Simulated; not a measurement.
# OH2, PBE: a self-consistent calculation at fixed positions

Program: an electronic-structure code (development build), plane waves with its own PAW datasets. The system is an isolated atom, molecule or cluster in a periodic box.

## Input

Lengths are in Å, energies in eV and positions fractional. Keys for the starting density, mixing and convergence are left out.

```yaml
crystal:
  lattice:
    - [8.404191, 0.0, 0.0]
    - [0.0, 9.17527, 0.0]
    - [0.0, 0.0, 8.606451]
  atoms:
    - { symbol: O, position: [0.536962788, 0.504762531, 0.486929306] }
    - { symbol: H, position: [0.463037212, 0.42412413, 0.452155396] }
    - { symbol: H, position: [0.488191256, 0.57587587, 0.547844604] }
kpoints:
  mp_grid: { grid: [1, 1, 1], shift: [0.0, 0.0, 0.0] }
magnetization:
  spin_polarized: false
scf:
  occupations: { method: fermi_dirac }
  lower_state_search: "off"
hamiltonian:
  pseudopotentials: { kind: paw }
  xc: pbe
basis:
  ecutwfc: 420
```

## Result

- Free energy: -599.0850 eV per cell, -199.6950 eV per atom (its zero depends on the PAW datasets)
- Energy extrapolated to zero smearing: -599.0850 eV per cell
- Valence electrons: 8
- k-points at the start of the run: 1
- Spin: not polarised

Electrons near each atom are the smooth valence density's integral over a sphere (radii in Å: O 0.95, H 0.66). The spheres may overlap, only waves up to 11 Å⁻¹ are summed, and the values aren't ionic charges.

| Atom | Electrons |
|---|---|
| O 1 | 5.95 |
| H 2 | 0.93 |
| H 3 | 1.14 |

Long-wave Fourier components of the smooth valence density, as its integral over the cell times exp(-iG·r), in electrons:

| h k l | d, Å | Re | Im |
|---|---|---|---|
| 0 1 0 | 9.175 | -7.54 | 0.19 |
| 0 0 1 | 8.607 | -7.52 | -0.52 |
| 1 0 0 | 8.404 | -7.40 | 1.26 |
| 0 1 1 | 6.277 | 7.01 | 0.32 |
| 0 1 -1 | 6.277 | 7.19 | -0.67 |
| 1 1 0 | 6.197 | 6.91 | -1.41 |
| 1 -1 0 | 6.197 | 7.05 | -1.04 |
| 1 0 1 | 6.013 | 7.06 | -0.72 |
| 1 0 -1 | 6.013 | 6.90 | -1.68 |
| 1 1 1 | 5.029 | -6.51 | 0.91 |
| 1 1 -1 | 5.029 | -6.53 | 1.76 |
| 1 -1 1 | 5.029 | -6.82 | 0.51 |
| 1 -1 -1 | 5.029 | -6.48 | 1.48 |
| 0 2 0 | 4.588 | 6.34 | -0.34 |

This state isn't known to be the ground state.
